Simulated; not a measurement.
# Mo, PBE: a self-consistent calculation at fixed positions

Program: an electronic-structure code (development build), plane waves with its own PAW datasets. The system is an isolated atom, molecule or cluster in a periodic box.

## Input

Lengths are in Å, energies in eV and positions fractional. Keys for the starting density, mixing and convergence are left out.

```yaml
crystal:
  lattice:
    - [7.846488, 0.0, 0.0]
    - [0.0, 9.650536, 0.0]
    - [0.0, 0.0, 6.733968]
  atoms:
    - { symbol: Mo, position: [0.213307, 0.131342, 0.337395] }
kpoints:
  mp_grid: { grid: [1, 1, 1], shift: [0.0, 0.0, 0.0] }
magnetization:
  spin_polarized: false
scf:
  occupations: { method: fermi_dirac }
  lower_state_search: "off"
hamiltonian:
  pseudopotentials: { kind: paw }
  xc: pbe
basis:
  ecutwfc: 420
```

## Result

- Free energy: -4946.1319 eV per cell, -4946.1319 eV per atom (its zero depends on the PAW datasets)
- Energy extrapolated to zero smearing: -4945.7234 eV per cell
- Valence electrons: 14
- k-points at the start of the run: 1
- Spin: not polarised

Electrons near each atom are the smooth valence density's integral over a sphere (radii in Å: Mo 1.40). The spheres may overlap, only waves up to 11 Å⁻¹ are summed, and the values aren't ionic charges.

| Atom | Electrons |
|---|---|
| Mo 1 | 12.06 |

Long-wave Fourier components of the smooth valence density, as its integral over the cell times exp(-iG·r), in electrons:

| h k l | d, Å | Re | Im |
|---|---|---|---|
| 0 1 0 | 9.650 | 8.82 | -9.56 |
| 1 0 0 | 7.846 | 2.86 | -12.2 |
| 0 0 1 | 6.734 | -6.28 | -10.3 |
| 1 1 0 | 6.088 | -6.58 | -9.73 |
| 1 -1 0 | 6.088 | 10.2 | -5.78 |
| 0 1 1 | 5.522 | -11.1 | -2.21 |
| 0 1 -1 | 5.522 | 3.08 | 10.9 |
| 1 0 1 | 5.110 | -10.4 | 3.43 |
| 1 0 -1 | 5.110 | 7.79 | 7.70 |
| 0 2 0 | 4.825 | -0.86 | -10.7 |
| 1 1 1 | 4.516 | -4.28 | 9.42 |
| 1 1 -1 | 4.516 | 10.3 | -0.47 |
| 1 -1 1 | 4.516 | -9.05 | -5.02 |
| 1 -1 -1 | 4.516 | -0.35 | 10.3 |

This state isn't known to be the ground state.
